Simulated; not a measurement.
# Se2Lu2B, PBE: a self-consistent calculation at fixed positions

Program: an electronic-structure code (development build), plane waves with its own PAW datasets. The cell is a crystal's, with a point defect. It was generated, and needn't be a real material.

## Input

Lengths are in Å, energies in eV and positions fractional. Keys for the starting density, mixing and convergence are left out.

```yaml
crystal:
  lattice:
    - [-2.925793, 0.013247, 2.973065]
    - [2.847848, 0.091823, 2.895119]
    - [0.078576, 5.927908, 0.105071]
  atoms:
    - { symbol: Se, position: [0.992818, 0.989129, 0.488213] }
    - { symbol: Se, position: [0.541477, 0.501204, 0.993501] }
    - { symbol: Lu, position: [0.013103, 0.975662, 0.960203] }
    - { symbol: Lu, position: [0.485239, 0.497343, 0.478418] }
    - { symbol: B, position: [0.553712, 0.073245, 0.743896] }
kpoints:
  mp_grid: { grid: [4, 5, 3], shift: [0.0, 0.5, 0.0] }
magnetization:
  spin_polarized: false
scf:
  occupations: { method: fermi_dirac }
  lower_state_search: "off"
hamiltonian:
  pseudopotentials: { kind: paw }
  xc: pbe
basis:
  ecutwfc: 420
```

## Result

- Free energy: -40560.8999 eV per cell, -8112.1800 eV per atom (its zero depends on the PAW datasets)
- Energy extrapolated to zero smearing: -40560.8449 eV per cell
- Valence electrons: 85
- k-points at the start of the run: 31
- Spin: not polarised

Electrons near each atom are the smooth valence density's integral over a sphere (radii in Å: Se 1.40, Lu 1.40, B 1.15). The spheres may overlap, only waves up to 11 Å⁻¹ are summed, and the values aren't ionic charges.

| Atom | Electrons |
|---|---|
| Se 1 | 15.16 |
| Se 2 | 15.16 |
| Lu 3 | 23.01 |
| Lu 4 | 22.96 |
| B 5 | 2.80 |

Long-wave Fourier components of the smooth valence density, as its integral over the cell times exp(-iG·r), in electrons:

| h k l | d, Å | Re | Im |
|---|---|---|---|
| 0 0 1 | 5.923 | -0.56 | 4.54 |
| 1 0 0 | 4.171 | -1.60 | 1.10 |
| 0 1 0 | 4.058 | 1.70 | 2.75 |
| 1 0 1 | 3.420 | 12.5 | 6.87 |
| 0 1 1 | 3.419 | 12.5 | 9.63 |
| 1 0 -1 | 3.401 | 13.4 | -1.35 |
| 0 1 -1 | 3.280 | 12.0 | -4.68 |
| 0 0 2 | 2.962 | 51.4 | 15.1 |
| 1 1 0 | 2.932 | 53.8 | 2.47 |
| 1 -1 0 | 2.885 | 52.6 | -5.74 |
| 1 1 1 | 2.666 | -1.29 | -3.81 |
| 1 -1 -1 | 2.623 | -2.33 | -7.20 |
| 1 1 -1 | 2.591 | 0.17 | -5.06 |
| 1 -1 1 | 2.566 | 0.34 | -6.46 |

This state isn't known to be the ground state.
